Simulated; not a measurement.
# EuReN6Ba2, r2SCAN: a self-consistent calculation at fixed positions

Program: an electronic-structure code (development build), plane waves with its own PAW datasets. The cell is a known structure type with other elements put in, at an estimated volume. It was generated, and needn't be a real material.

## Input

Lengths are in Å, energies in eV and positions fractional. Keys for the starting density, mixing and convergence are left out.

```yaml
crystal:
  lattice:
    - [0.0, 4.297254, 4.297254]
    - [4.297254, 0.0, 4.297254]
    - [4.297254, 4.297254, 0.0]
  atoms:
    - { symbol: Eu, position: [0.5, 0.5, 0.5] }
    - { symbol: Re, position: [0.0, 0.0, 0.0] }
    - { symbol: "N", position: [0.75, 0.25, 0.25] }
    - { symbol: "N", position: [0.25, 0.75, 0.25] }
    - { symbol: "N", position: [0.25, 0.75, 0.75] }
    - { symbol: "N", position: [0.75, 0.25, 0.75] }
    - { symbol: "N", position: [0.25, 0.25, 0.75] }
    - { symbol: "N", position: [0.75, 0.75, 0.25] }
    - { symbol: Ba, position: [0.25, 0.25, 0.25] }
    - { symbol: Ba, position: [0.75, 0.75, 0.75] }
kpoints:
  mp_grid: { grid: [4, 4, 4], shift: [0.0, 0.0, 0.0] }
magnetization:
  spin_polarized: false
scf:
  occupations: { method: fermi_dirac, width: 0.0109 }
  lower_state_search: standard
hamiltonian:
  pseudopotentials: { kind: paw }
  xc: r2scan
basis:
  ecutwfc: 500
```

## Result

- Free energy: -33892.7863 eV per cell, -3389.2786 eV per atom (its zero depends on the PAW datasets)
- Energy extrapolated to zero smearing: -33892.7815 eV per cell
- Valence electrons: 82
- k-points at the start of the run: 8
- Spin: not polarised

Electrons near each atom are the smooth valence density's integral over a sphere (radii in Å: Eu 1.40, Re 1.40, N 1.02, Ba 1.40). The spheres may overlap, only waves up to 11 Å⁻¹ are summed, and the values aren't ionic charges.

| Atom | Electrons |
|---|---|
| Eu 1 | 15.48 |
| Re 2 | 13.48 |
| N 3 | 4.70 |
| N 4 | 4.70 |
| N 5 | 4.70 |
| N 6 | 4.70 |
| N 7 | 4.70 |
| N 8 | 4.70 |
| Ba 9 | 7.36 |
| Ba 10 | 7.36 |

Long-wave Fourier components of the smooth valence density, as its integral over the cell times exp(-iG·r), in electrons:

| h k l | d, Å | Re | Im |
|---|---|---|---|
| 0 0 1 | 4.962 | -1.79 | 0.00 |
| 0 1 0 | 4.962 | -1.79 | 0.00 |
| 1 0 0 | 4.962 | -1.79 | 0.00 |
| 1 1 1 | 4.962 | -1.79 | 0.00 |
| 0 1 1 | 4.297 | 20.3 | 0.00 |
| 1 0 1 | 4.297 | 20.3 | 0.00 |
| 1 1 0 | 4.297 | 20.3 | 0.00 |
| 0 1 -1 | 3.039 | 17.9 | 0.00 |
| 1 0 -1 | 3.039 | 17.9 | 0.00 |
| 1 1 2 | 3.039 | 17.9 | 0.00 |
| 1 2 1 | 3.039 | 17.9 | 0.00 |
| 1 -1 0 | 3.039 | 17.9 | 0.00 |
| 2 1 1 | 3.039 | 17.9 | 0.00 |
| 0 1 2 | 2.591 | -1.48 | 0.00 |

This state isn't known to be the ground state.
